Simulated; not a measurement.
# Sr2I7BrLa2, PBE: a self-consistent calculation at fixed positions

Program: an electronic-structure code (development build), plane waves with its own PAW datasets. The cell is a crystal's, with a point defect. It was generated, and needn't be a real material.

## Input

Lengths are in Å, energies in eV and positions fractional. Keys for the starting density, mixing and convergence are left out.

```yaml
crystal:
  lattice:
    - [-1.541246, -0.008325, 8.251162]
    - [7.07617, -0.005018, 0.03287]
    - [2.762442, 7.127104, 4.133728]
  atoms:
    - { symbol: Sr, position: [0.390082, 0.638124, 0.185129] }
    - { symbol: Sr, position: [0.621812, 0.312674, 0.756931] }
    - { symbol: I, position: [0.38566, 0.65188, 0.841731] }
    - { symbol: I, position: [0.778586, 0.927194, 0.852518] }
    - { symbol: I, position: [0.645938, 0.380198, 0.114962] }
    - { symbol: I, position: [0.225504, 0.980473, 0.133716] }
    - { symbol: I, position: [0.918687, 0.362029, 0.361237] }
    - { symbol: I, position: [0.684821, 0.741929, 0.33991] }
    - { symbol: I, position: [0.040539, 0.661768, 0.672494] }
    - { symbol: Br, position: [0.336337, 0.248754, 0.579424] }
    - { symbol: La, position: [0.994725, 0.79654, 0.011757] }
    - { symbol: La, position: [0.99129, 0.262089, 0.03474] }
kpoints:
  mp_grid: { grid: [3, 3, 3], shift: [0.0, 0.5, 0.5] }
magnetization:
  spin_polarized: true
scf:
  occupations: { method: fermi_dirac }
hamiltonian:
  pseudopotentials: { kind: paw }
  xc: pbe
total_charge: 1
basis:
  ecutwfc: 420
```

## Result

- Free energy: -74986.3896 eV per cell, -6248.8658 eV per atom (its zero depends on the PAW datasets)
- Energy extrapolated to zero smearing: -74986.3519 eV per cell
- Valence electrons: 167
- k-points at the start of the run: 14
- Spin: collinear, with every site's spin moment under 0.01 μB

Electrons near each atom are the smooth valence density's integral over a sphere (radii in Å: Sr 1.40, I 1.40, Br 1.40, La 1.40). The spheres may overlap, only waves up to 11 Å⁻¹ are summed, and the values aren't ionic charges.

| Atom | Electrons |
|---|---|
| Sr 1 | 8.09 |
| Sr 2 | 7.96 |
| I 3 | 15.16 |
| I 4 | 15.25 |
| I 5 | 15.21 |
| I 6 | 15.25 |
| I 7 | 15.18 |
| I 8 | 15.20 |
| I 9 | 15.13 |
| Br 10 | 6.02 |
| La 11 | 8.42 |
| La 12 | 8.22 |

Long-wave Fourier components of the smooth valence density, as its integral over the cell times exp(-iG·r), in electrons:

| h k l | d, Å | Re | Im |
|---|---|---|---|
| 1 0 0 | 7.154 | 8.53 | 15.7 |
| 1 0 1 | 7.140 | 1.40 | -3.51 |
| 0 0 1 | 7.134 | 29.7 | -6.53 |
| 0 1 0 | 6.261 | -15.9 | 19.2 |
| 0 1 1 | 6.252 | 1.05 | 7.01 |
| 1 -1 0 | 5.865 | -0.73 | -4.84 |
| 1 1 1 | 4.907 | -16.0 | 1.89 |
| 1 -1 -1 | 4.531 | 14.9 | 2.65 |
| 1 -1 1 | 4.530 | -1.43 | -5.83 |
| 2 0 1 | 4.129 | -16.2 | 9.90 |
| 1 0 -1 | 4.125 | -12.3 | -5.12 |
| 1 0 2 | 4.117 | -19.0 | -8.06 |
| 1 1 0 | 4.048 | 16.4 | -7.32 |
| 1 1 2 | 4.038 | -2.43 | -21.7 |

This state isn't known to be the ground state.
